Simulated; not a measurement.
# As3Ta, a composed functional: a self-consistent calculation at fixed positions

Program: an electronic-structure code (development build), plane waves with its own PAW datasets. The cell is a known structure type with other elements put in, then strained and with its atoms displaced. It was generated, and needn't be a real material.

## Input

Lengths are in Å, energies in eV and positions fractional. Keys for the starting density, mixing and convergence are left out.

```yaml
crystal:
  lattice:
    - [4.313279, 0.030209, 0.019958]
    - [0.030209, 4.221797, -0.021227]
    - [0.019958, -0.021227, 4.332331]
  atoms:
    - { symbol: As, position: [0.978042, 0.60036, 0.513498] }
    - { symbol: As, position: [0.517403, 0.050681, 0.506304] }
    - { symbol: As, position: [0.549379, 0.536055, 0.982906] }
    - { symbol: Ta, position: [0.981702, 0.984382, 0.03568] }
kpoints:
  mp_grid: { grid: [3, 3, 3], shift: [0, 0, 0] }
magnetization:
  spin_polarized: false
scf:
  occupations: { method: fermi_dirac }
hamiltonian:
  pseudopotentials: { kind: paw }
  xc: { preset: r2scan0, exx: 0.3 }
basis:
  ecutwfc: 500
```

## Result

The hybrid ran on the mesh above. Its free energy and density were then corrected to a 4×4×4 mesh, by adding the change that an r2SCAN run showed between the two meshes.

- Free energy: -24527.0567 eV per cell, -6131.7642 eV per atom (its zero depends on the PAW datasets)
- Valence electrons: 58
- k-points at the start of the run: 14
- Spin: not polarised

Electrons near each atom are the smooth valence density's integral over a sphere (radii in Å: As 1.40, Ta 1.40). The spheres may overlap, only waves up to 11 Å⁻¹ are summed, and the values aren't ionic charges.

| Atom | Electrons |
|---|---|
| As 1 | 14.06 |
| As 2 | 13.93 |
| As 3 | 14.00 |
| Ta 4 | 10.89 |

Long-wave Fourier components of the smooth valence density, as its integral over the cell times exp(-iG·r), in electrons:

| h k l | d, Å | Re | Im |
|---|---|---|---|
| 0 0 1 | 4.332 | -3.36 | 0.76 |
| 1 0 0 | 4.313 | -2.63 | 7.78 |
| 0 1 0 | 4.221 | -1.19 | 6.99 |
| 1 0 1 | 3.071 | -3.59 | -0.65 |
| 1 0 -1 | 3.042 | -2.95 | 3.49 |
| 0 1 -1 | 3.039 | -4.51 | 3.09 |
| 1 1 0 | 3.038 | -3.04 | 5.42 |
| 0 1 1 | 3.008 | -5.45 | -2.61 |
| 1 -1 0 | 2.995 | -0.66 | -9.84 |
| 1 1 -1 | 2.488 | 27.5 | -9.77 |
| 1 1 1 | 2.487 | 28.0 | -12.3 |
| 1 -1 1 | 2.480 | 28.8 | 6.12 |
| 1 -1 -1 | 2.448 | 27.2 | 8.15 |
| 0 0 2 | 2.166 | 26.4 | -2.02 |

This state isn't known to be the ground state.
